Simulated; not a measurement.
# Tl2Sn2, r2SCAN: a self-consistent calculation at fixed positions

Program: an electronic-structure code (development build), plane waves with its own PAW datasets. The cell is strained, with displaced atoms. It was generated, and needn't be a real material.

## Input

Lengths are in Å, energies in eV and positions fractional. Keys for the starting density, mixing and convergence are left out.

```yaml
crystal:
  lattice:
    - [5.039239, 6.5e-05, 0.044083]
    - [6.5e-05, 5.070432, 0.024659]
    - [0.037727, 0.021104, 4.336002]
  atoms:
    - { symbol: Tl, position: [0.489236, 0.488738, 0.98605] }
    - { symbol: Sn, position: [0.987578, 0.52064, 0.507322] }
    - { symbol: Sn, position: [0.479676, 0.984227, 0.494309] }
    - { symbol: Tl, position: [0.991529, 0.991658, 0.993489] }
kpoints:
  mp_grid: { grid: [4, 4, 4], shift: [0.0, 0.5, 0.0] }
magnetization:
  spin_polarized: false
scf:
  occupations: { method: fermi_dirac }
  lower_state_search: "off"
hamiltonian:
  pseudopotentials: { kind: paw }
  xc: r2scan
basis:
  ecutwfc: 500
```

## Result

- Free energy: -34993.7779 eV per cell, -8748.4445 eV per atom (its zero depends on the PAW datasets)
- Energy extrapolated to zero smearing: -34993.7408 eV per cell
- Valence electrons: 54
- k-points at the start of the run: 32
- Spin: not polarised

Electrons near each atom are the smooth valence density's integral over a sphere (radii in Å: Tl 1.40, Sn 1.40). The spheres may overlap, only waves up to 11 Å⁻¹ are summed, and the values aren't ionic charges.

| Atom | Electrons |
|---|---|
| Tl 1 | 11.29 |
| Sn 2 | 12.11 |
| Sn 3 | 12.11 |
| Tl 4 | 11.29 |

Long-wave Fourier components of the smooth valence density, as its integral over the cell times exp(-iG·r), in electrons:

| h k l | d, Å | Re | Im |
|---|---|---|---|
| 0 1 0 | 5.070 | 0.05 | 2.38 |
| 1 0 0 | 5.039 | 0.07 | -0.70 |
| 0 0 1 | 4.335 | -2.21 | 1.30 |
| 1 -1 0 | 3.574 | -2.06 | -2.20 |
| 1 1 0 | 3.574 | -2.14 | 0.38 |
| 1 0 1 | 3.315 | -0.06 | 0.69 |
| 0 1 1 | 3.311 | 0.01 | -3.22 |
| 0 1 -1 | 3.279 | -0.01 | -1.08 |
| 1 0 -1 | 3.258 | 0.03 | -0.03 |
| 1 1 1 | 2.784 | 27.3 | 3.58 |
| 1 -1 1 | 2.765 | 27.5 | 2.49 |
| 1 -1 -1 | 2.750 | 27.2 | 1.01 |
| 1 1 -1 | 2.732 | 27.1 | 2.09 |
| 0 2 0 | 2.535 | 24.6 | 0.97 |

This state isn't known to be the ground state.
